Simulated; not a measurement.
# O3H4, a composed functional: a self-consistent calculation at fixed positions

Program: an electronic-structure code (development build), plane waves with its own PAW datasets. The system is an isolated atom, molecule or cluster in a periodic box.

## Input

Lengths are in Å, energies in eV and positions fractional. Keys for the starting density, mixing and convergence are left out.

```yaml
crystal:
  lattice:
    - [11.399961, 0.0, 0.0]
    - [0.0, 11.080471, 0.0]
    - [0.0, 0.0, 7.754418]
  atoms:
    - { symbol: O, position: [0.497361965, 0.5026965, 0.487651214] }
    - { symbol: O, position: [0.407636971, 0.427598899, 0.481696076] }
    - { symbol: H, position: [0.422178976, 0.337104155, 0.505810396] }
    - { symbol: H, position: [0.32765662, 0.444997427, 0.483401939] }
    - { symbol: O, position: [0.58862691, 0.575843792, 0.51332725] }
    - { symbol: H, position: [0.67234338, 0.563876697, 0.518303924] }
    - { symbol: H, position: [0.586231837, 0.662895845, 0.499239148] }
kpoints:
  mp_grid: { grid: [1, 1, 1], shift: [0, 0, 0] }
magnetization:
  spin_polarized: false
scf:
  occupations: { method: fermi_dirac }
hamiltonian:
  pseudopotentials: { kind: paw }
  xc:
    exchange: pbe
    correlation: pbe
    exx: { coeff: 0.23, omega: 0.285 }
basis:
  ecutwfc: 420
```

## Result

- Free energy: -1752.3124 eV per cell, -250.3303 eV per atom (its zero depends on the PAW datasets)
- Valence electrons: 22
- k-points at the start of the run: 1
- Spin: not polarised

Electrons near each atom are the smooth valence density's integral over a sphere (radii in Å: O 0.95, H 0.66). The spheres may overlap, only waves up to 11 Å⁻¹ are summed, and the values aren't ionic charges.

| Atom | Electrons |
|---|---|
| O 1 | 6.34 |
| O 2 | 6.30 |
| H 3 | 0.89 |
| H 4 | 1.15 |
| O 5 | 6.30 |
| H 6 | 1.07 |
| H 7 | 1.05 |

Long-wave Fourier components of the smooth valence density, as its integral over the cell times exp(-iG·r), in electrons:

| h k l | d, Å | Re | Im |
|---|---|---|---|
| 1 0 0 | 11.400 | -18.5 | -0.15 |
| 0 1 0 | 11.081 | -19.2 | 0.29 |
| 1 1 0 | 7.946 | 12.2 | -0.06 |
| 1 -1 0 | 7.946 | 20.3 | 0.46 |
| 0 0 1 | 7.754 | -20.6 | -0.64 |
| 1 0 1 | 6.412 | 16.5 | 0.71 |
| 1 0 -1 | 6.412 | 18.1 | -0.45 |
| 0 1 1 | 6.353 | 17.4 | 0.33 |
| 0 1 -1 | 6.353 | 18.6 | -0.89 |
| 2 0 0 | 5.700 | 10.3 | 0.22 |
| 1 1 1 | 5.550 | -10.4 | -0.46 |
| 1 1 -1 | 5.550 | -12.6 | 0.60 |
| 1 -1 1 | 5.550 | -18.8 | -1.02 |
| 1 -1 -1 | 5.550 | -19.2 | 0.17 |

This state isn't known to be the ground state.
